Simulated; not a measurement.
# Sm2Bi2, PBE: a self-consistent calculation at fixed positions

Program: an electronic-structure code (development build), plane waves with its own PAW datasets. The cell is strained, with displaced atoms. It was generated, and needn't be a real material.

## Input

Lengths are in Å, energies in eV and positions fractional. Keys for the starting density, mixing and convergence are left out.

```yaml
crystal:
  lattice:
    - [-3.059798, 6.196794, 3.151778]
    - [3.094792, 0.035586, 3.1156]
    - [3.121896, 3.125206, 0.008481]
  atoms:
    - { symbol: Sm, position: [0.986918, 0.895311, 0.112708] }
    - { symbol: Sm, position: [0.511321, 0.560521, 0.916481] }
    - { symbol: Bi, position: [0.253088, 0.80081, 0.45086] }
    - { symbol: Bi, position: [0.753629, 0.262566, 0.432799] }
kpoints:
  mp_grid: { grid: [3, 5, 5], shift: [0.0, 0.0, 0.5] }
magnetization:
  spin_polarized: false
scf:
  occupations: { method: fermi_dirac }
  lower_state_search: "off"
hamiltonian:
  pseudopotentials: { kind: paw }
  xc: pbe
basis:
  ecutwfc: 420
```

## Result

- Free energy: -41275.1118 eV per cell, -10318.7780 eV per atom (its zero depends on the PAW datasets)
- Energy extrapolated to zero smearing: -41274.3075 eV per cell
- Valence electrons: 62
- k-points at the start of the run: 38
- Spin: not polarised

Electrons near each atom are the smooth valence density's integral over a sphere (radii in Å: Sm 1.40, Bi 1.40). The spheres may overlap, only waves up to 11 Å⁻¹ are summed, and the values aren't ionic charges.

| Atom | Electrons |
|---|---|
| Sm 1 | 13.87 |
| Sm 2 | 13.76 |
| Bi 3 | 13.11 |
| Bi 4 | 13.21 |

Long-wave Fourier components of the smooth valence density, as its integral over the cell times exp(-iG·r), in electrons:

| h k l | d, Å | Re | Im |
|---|---|---|---|
| 1 0 0 | 7.170 | 0.04 | 2.14 |
| 0 1 1 | 3.755 | -3.31 | -2.62 |
| 1 0 1 | 3.751 | 0.13 | -10.4 |
| 0 1 0 | 3.742 | 0.89 | 9.85 |
| 1 1 1 | 3.612 | 1.76 | -1.65 |
| 0 0 1 | 3.599 | -1.26 | -8.32 |
| 2 0 0 | 3.585 | 1.07 | 1.02 |
| 1 -1 0 | 3.557 | -0.36 | -5.73 |
| 1 1 0 | 3.120 | 30.7 | -1.47 |
| 2 0 1 | 3.103 | 31.4 | 3.94 |
| 1 -1 -1 | 3.099 | 33.4 | -3.75 |
| 2 1 1 | 2.872 | 2.47 | 1.22 |
| 1 0 -1 | 2.860 | -1.83 | 10.9 |
| 2 -1 0 | 2.822 | -2.55 | -6.11 |

This state isn't known to be the ground state.
